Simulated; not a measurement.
# Co4Ga12, a composed functional: a self-consistent calculation at fixed positions

Program: an electronic-structure code (development build), plane waves with its own PAW datasets. The cell is strained, with displaced atoms. It was generated, and needn't be a real material.

## Input

Lengths are in Å, energies in eV and positions fractional. Keys for the starting density, mixing and convergence are left out.

```yaml
crystal:
  lattice:
    - [6.256403, -0.098478, -0.088508]
    - [-0.098478, 6.290699, -0.0467]
    - [-0.088508, -0.0467, 6.281964]
  atoms:
    - { symbol: Co, position: [0.35928, 0.16043, 0.254285] }
    - { symbol: Co, position: [0.160271, 0.653188, 0.769327] }
    - { symbol: Co, position: [0.677991, 0.861827, 0.275814] }
    - { symbol: Co, position: [0.816639, 0.334756, 0.735709] }
    - { symbol: Ga, position: [0.020153, 0.994638, 0.235927] }
    - { symbol: Ga, position: [0.001197, 0.979845, 0.736197] }
    - { symbol: Ga, position: [0.503894, 0.491611, 0.717295] }
    - { symbol: Ga, position: [0.534977, 0.486255, 0.233846] }
    - { symbol: Ga, position: [0.156537, 0.360311, 0.982635] }
    - { symbol: Ga, position: [0.333527, 0.865957, 0.976792] }
    - { symbol: Ga, position: [0.830718, 0.639507, 0.984635] }
    - { symbol: Ga, position: [0.652984, 0.176474, 0.976068] }
    - { symbol: Ga, position: [0.359583, 0.830112, 0.50662] }
    - { symbol: Ga, position: [0.166329, 0.334613, 0.498478] }
    - { symbol: Ga, position: [0.646777, 0.193621, 0.501598] }
    - { symbol: Ga, position: [0.821801, 0.661507, 0.501662] }
kpoints:
  mp_grid: { grid: [3, 3, 3], shift: [0.0, 0.0, 0.5] }
magnetization:
  spin_polarized: false
scf:
  occupations: { method: fermi_dirac }
  lower_state_search: "off"
hamiltonian:
  pseudopotentials: { kind: paw }
  xc: { exchange: r2scan, correlation: pbe }
basis:
  ecutwfc: 500
```

## Result

- Free energy: -65999.4029 eV per cell, -4124.9627 eV per atom (its zero depends on the PAW datasets)
- Energy extrapolated to zero smearing: -65999.3189 eV per cell
- Valence electrons: 224
- k-points at the start of the run: 14
- Spin: not polarised

Electrons near each atom are the smooth valence density's integral over a sphere (radii in Å: Co 1.39, Ga 1.40). The spheres may overlap, only waves up to 11 Å⁻¹ are summed, and the values aren't ionic charges.

| Atom | Electrons |
|---|---|
| Co 1 | 17.20 |
| Co 2 | 17.32 |
| Co 3 | 17.12 |
| Co 4 | 17.71 |
| Ga 5 | 12.13 |
| Ga 6 | 12.11 |
| Ga 7 | 12.42 |
| Ga 8 | 12.27 |
| Ga 9 | 12.08 |
| Ga 10 | 12.29 |
| Ga 11 | 12.12 |
| Ga 12 | 12.30 |
| Ga 13 | 12.02 |
| Ga 14 | 12.08 |
| Ga 15 | 12.75 |
| Ga 16 | 12.38 |

Long-wave Fourier components of the smooth valence density, as its integral over the cell times exp(-iG·r), in electrons:

| h k l | d, Å | Re | Im |
|---|---|---|---|
| 0 1 0 | 6.288 | -2.82 | -4.34 |
| 0 0 1 | 6.279 | -4.04 | 6.34 |
| 1 0 0 | 6.252 | -5.82 | 5.04 |
| 1 -1 0 | 4.505 | -0.58 | -13.1 |
| 1 0 -1 | 4.495 | 4.21 | -33.9 |
| 0 1 -1 | 4.478 | 1.53 | 32.9 |
| 0 1 1 | 4.409 | -2.79 | -32.1 |
| 1 0 1 | 4.369 | 7.36 | 23.3 |
| 1 1 0 | 4.365 | 3.73 | 2.65 |
| 1 -1 -1 | 3.677 | -4.79 | 36.0 |
| 1 -1 1 | 3.644 | -8.12 | -44.0 |
| 1 1 -1 | 3.637 | 0.10 | -37.8 |
| 1 1 1 | 3.534 | 0.91 | 41.1 |
| 0 2 0 | 3.144 | -12.8 | 9.22 |

This state isn't known to be the ground state.
